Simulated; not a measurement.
# VO2Cl2, PBE: a self-consistent calculation at fixed positions

Program: an electronic-structure code (development build), plane waves with its own PAW datasets. The cell is a known structure type with other elements put in, at an estimated volume. It was generated, and needn't be a real material.

## Input

Lengths are in Å, energies in eV and positions fractional. Keys for the starting density, mixing and convergence are left out.

```yaml
crystal:
  lattice:
    - [-3.8031452, 0.0, 0.0]
    - [0.0, -3.98093898, 3.92774464]
    - [0.0, 3.98093898, 3.92774464]
  atoms:
    - { symbol: V, position: [0.0, 0.0, 0.0] }
    - { symbol: O, position: [0.0, 0.75, 0.25] }
    - { symbol: O, position: [0.0, 0.25, 0.75] }
    - { symbol: Cl, position: [0.5, 0.226, 0.226] }
    - { symbol: Cl, position: [0.5, 0.774, 0.774] }
kpoints:
  mp_grid: { grid: [5, 3, 3], shift: [0.0, 0.0, 0.0] }
magnetization:
  spin_polarized: false
scf:
  occupations: { method: gaussian, width: 0.0306 }
  lower_state_search: "off"
hamiltonian:
  pseudopotentials: { kind: paw }
  xc: pbe
basis:
  ecutwfc: 420
```

## Result

- Free energy: -6202.9416 eV per cell, -1240.5883 eV per atom (its zero depends on the PAW datasets)
- Energy extrapolated to zero smearing: -6202.9374 eV per cell
- Valence electrons: 39
- k-points at the start of the run: 12
- Spin: not polarised

Electrons near each atom are the smooth valence density's integral over a sphere (radii in Å: V 1.40, O 0.95, Cl 1.28). The spheres may overlap, only waves up to 11 Å⁻¹ are summed, and the values aren't ionic charges.

| Atom | Electrons |
|---|---|
| V 1 | 11.88 |
| O 2 | 5.29 |
| O 3 | 5.29 |
| Cl 4 | 6.04 |
| Cl 5 | 6.04 |

Long-wave Fourier components of the smooth valence density, as its integral over the cell times exp(-iG·r), in electrons:

| h k l | d, Å | Re | Im |
|---|---|---|---|
| 0 0 1 | 5.592 | 12.6 | 0.00 |
| 0 1 0 | 5.592 | 12.6 | 0.00 |
| 0 1 -1 | 3.981 | 8.56 | 0.00 |
| 0 1 1 | 3.928 | 10.8 | 0.00 |
| 1 0 0 | 3.803 | 10.2 | 0.00 |
| 1 0 1 | 3.145 | 7.22 | 0.00 |
| 1 0 -1 | 3.145 | 7.22 | 0.00 |
| 1 1 0 | 3.145 | 7.22 | 0.00 |
| 1 -1 0 | 3.145 | 7.22 | 0.00 |
| 0 0 2 | 2.796 | -6.33 | 0.00 |
| 0 2 0 | 2.796 | -6.33 | 0.00 |
| 1 1 -1 | 2.750 | -6.53 | 0.00 |
| 1 -1 1 | 2.750 | -6.53 | 0.00 |
| 1 1 1 | 2.732 | 21.5 | 0.00 |

This state isn't known to be the ground state.
